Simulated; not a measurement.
# Sc6Pd2, PBE: a self-consistent calculation at fixed positions

Program: an electronic-structure code (development build), plane waves with its own PAW datasets. The cell is a known structure type with other elements put in, at an estimated volume. It was generated, and needn't be a real material.

## Input

Lengths are in Å, energies in eV and positions fractional. Keys for the starting density, mixing and convergence are left out.

```yaml
crystal:
  lattice:
    - [5.25802526, 0.0, 0.0]
    - [0.0, 5.25802526, 0.0]
    - [0.0, 0.0, 5.25802526]
  atoms:
    - { symbol: Sc, position: [0.25, 0.0, 0.5] }
    - { symbol: Sc, position: [0.5, 0.75, 0.0] }
    - { symbol: Sc, position: [0.75, 0.0, 0.5] }
    - { symbol: Sc, position: [0.5, 0.25, 0.0] }
    - { symbol: Sc, position: [0.0, 0.5, 0.75] }
    - { symbol: Sc, position: [0.0, 0.5, 0.25] }
    - { symbol: Pd, position: [0.0, 0.0, 0.0] }
    - { symbol: Pd, position: [0.5, 0.5, 0.5] }
kpoints:
  mp_grid: { grid: [4, 4, 4], shift: [0.0, 0.0, 0.0] }
magnetization:
  spin_polarized: false
scf:
  occupations: { method: fermi_dirac }
  lower_state_search: "off"
hamiltonian:
  pseudopotentials: { kind: paw }
  xc: pbe
basis:
  ecutwfc: 420
```

## Result

- Free energy: -26762.2467 eV per cell, -3345.2808 eV per atom (its zero depends on the PAW datasets)
- Energy extrapolated to zero smearing: -26762.0498 eV per cell
- Valence electrons: 102
- k-points at the start of the run: 10
- Spin: not polarised

Electrons near each atom are the smooth valence density's integral over a sphere (radii in Å: Sc 1.40, Pd 1.40). The spheres may overlap, only waves up to 11 Å⁻¹ are summed, and the values aren't ionic charges.

| Atom | Electrons |
|---|---|
| Sc 1 | 9.77 |
| Sc 2 | 9.77 |
| Sc 3 | 9.77 |
| Sc 4 | 9.77 |
| Sc 5 | 9.77 |
| Sc 6 | 9.77 |
| Pd 7 | 17.41 |
| Pd 8 | 17.41 |

Long-wave Fourier components of the smooth valence density, as its integral over the cell times exp(-iG·r), in electrons:

| h k l | d, Å | Re | Im |
|---|---|---|---|
| 0 1 1 | 3.718 | 12.0 | 0.00 |
| 0 1 -1 | 3.718 | 12.0 | 0.00 |
| 1 0 1 | 3.718 | 12.0 | 0.00 |
| 1 0 -1 | 3.718 | 12.0 | 0.00 |
| 1 1 0 | 3.718 | 12.0 | 0.00 |
| 1 -1 0 | 3.718 | 12.0 | 0.00 |
| 0 0 2 | 2.629 | 32.0 | 0.00 |
| 0 2 0 | 2.629 | 32.0 | 0.00 |
| 2 0 0 | 2.629 | 32.0 | 0.00 |
| 0 1 2 | 2.352 | 19.9 | 0.00 |
| 0 1 -2 | 2.352 | 19.9 | 0.00 |
| 0 2 1 | 2.352 | -19.9 | 0.00 |
| 0 2 -1 | 2.352 | -19.9 | 0.00 |
| 1 0 2 | 2.352 | -19.9 | 0.00 |

This state isn't known to be the ground state.
